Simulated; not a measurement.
# Ag2Mg2Sb2Fe2B2O6, r2SCAN +U: a self-consistent calculation at fixed positions

Program: an electronic-structure code (development build), plane waves with its own PAW datasets. The cell is a stack of two films. It was generated, and needn't be a real material.

## Input

Lengths are in Å, energies in eV and positions fractional. Keys for the starting density, mixing and convergence are left out.

```yaml
crystal:
  lattice:
    - [4.668968, 0.0508, 0.043858]
    - [-0.075415, -6.680614, -0.025608]
    - [0.070742, 0.027824, 7.571037]
  atoms:
    - { symbol: Ag, position: [0.534291, 0.917298, 0.163013] }
    - { symbol: Ag, position: [0.053272, 0.407377, 0.458786] }
    - { symbol: Mg, position: [0.024239, 0.169782, 0.14147] }
    - { symbol: Mg, position: [0.531069, 0.668051, 0.427178] }
    - { symbol: Sb, position: [0.035917, 0.697542, 0.13767] }
    - { symbol: Sb, position: [0.54381, 0.183159, 0.458485] }
    - { symbol: Fe, position: [0.589, 0.463267, 0.664777] }
    - { symbol: Fe, position: [0.594042, 0.96073, 0.676476] }
    - { symbol: B, position: [0.08564, 0.711736, 0.695204] }
    - { symbol: B, position: [0.084164, 0.203495, 0.670732] }
    - { symbol: O, position: [0.94176, 0.828511, 0.794752] }
    - { symbol: O, position: [0.381271, 0.731402, 0.67696] }
    - { symbol: O, position: [0.414634, 0.958187, 0.928812] }
    - { symbol: O, position: [0.76851, 0.522762, 0.924657] }
    - { symbol: O, position: [0.814112, 0.226855, 0.647734] }
    - { symbol: O, position: [0.222321, 0.318576, 0.766325] }
kpoints:
  mp_grid: { grid: [4, 3, 3], shift: [0.5, 0.5, 0.5] }
magnetization:
  spin_polarized: false
scf:
  occupations: { method: fermi_dirac, width: 0.0506 }
  lower_state_search: "off"
hamiltonian:
  pseudopotentials: { kind: paw }
  xc: r2scan
  hubbard:
    projectors: all-electron-ortho-atomic
    sites: [{ species: Fe, l: d, u_eff: 3.41 }]
basis:
  ecutwfc: 500
```

## Result

- Free energy: -44737.4055 eV per cell, -2796.0878 eV per atom (its zero depends on the PAW datasets)
- Energy extrapolated to zero smearing: -44737.3878 eV per cell
- Valence electrons: 162
- k-points at the start of the run: 18
- Spin: not polarised

Electrons near each atom are the smooth valence density's integral over a sphere (radii in Å: Ag 1.40, Mg 1.40, Sb 1.40, Fe 1.40, B 1.15, O 0.95). The spheres may overlap, only waves up to 11 Å⁻¹ are summed, and the values aren't ionic charges.

| Atom | Electrons |
|---|---|
| Ag 1 | 18.50 |
| Ag 2 | 18.40 |
| Mg 3 | 8.62 |
| Mg 4 | 9.26 |
| Sb 5 | 12.92 |
| Sb 6 | 13.66 |
| Fe 7 | 16.04 |
| Fe 8 | 16.33 |
| B 9 | 4.65 |
| B 10 | 5.53 |
| O 11 | 5.91 |
| O 12 | 5.98 |
| O 13 | 5.61 |
| O 14 | 5.44 |
| O 15 | 6.17 |
| O 16 | 5.97 |

Eigenvalues of the Hubbard occupation matrices (for one spin):

- Fe 7 3d: 0.18 0.30 0.95 0.97 0.98
- Fe 8 3d: 0.20 0.25 0.92 0.98 0.98

Long-wave Fourier components of the smooth valence density, as its integral over the cell times exp(-iG·r), in electrons:

| h k l | d, Å | Re | Im |
|---|---|---|---|
| 0 0 1 | 7.570 | -24.4 | 12.6 |
| 0 1 0 | 6.679 | 1.87 | 2.00 |
| 0 1 -1 | 5.026 | 14.1 | 31.1 |
| 0 1 1 | 4.991 | 26.6 | 15.8 |
| 1 0 0 | 4.668 | -20.0 | 12.4 |
| 1 0 1 | 4.006 | 5.96 | -18.6 |
| 1 0 -1 | 3.940 | 24.0 | 8.24 |
| 1 -1 0 | 3.866 | -25.6 | 16.4 |
| 1 1 0 | 3.787 | -25.9 | -8.43 |
| 0 0 2 | 3.785 | -6.94 | -32.6 |
| 1 -1 1 | 3.471 | 10.9 | -3.70 |
| 1 -1 -1 | 3.416 | -2.55 | -24.7 |
| 1 1 1 | 3.402 | -4.85 | 9.87 |
| 1 1 -1 | 3.372 | -1.38 | -16.4 |

This state isn't known to be the ground state.
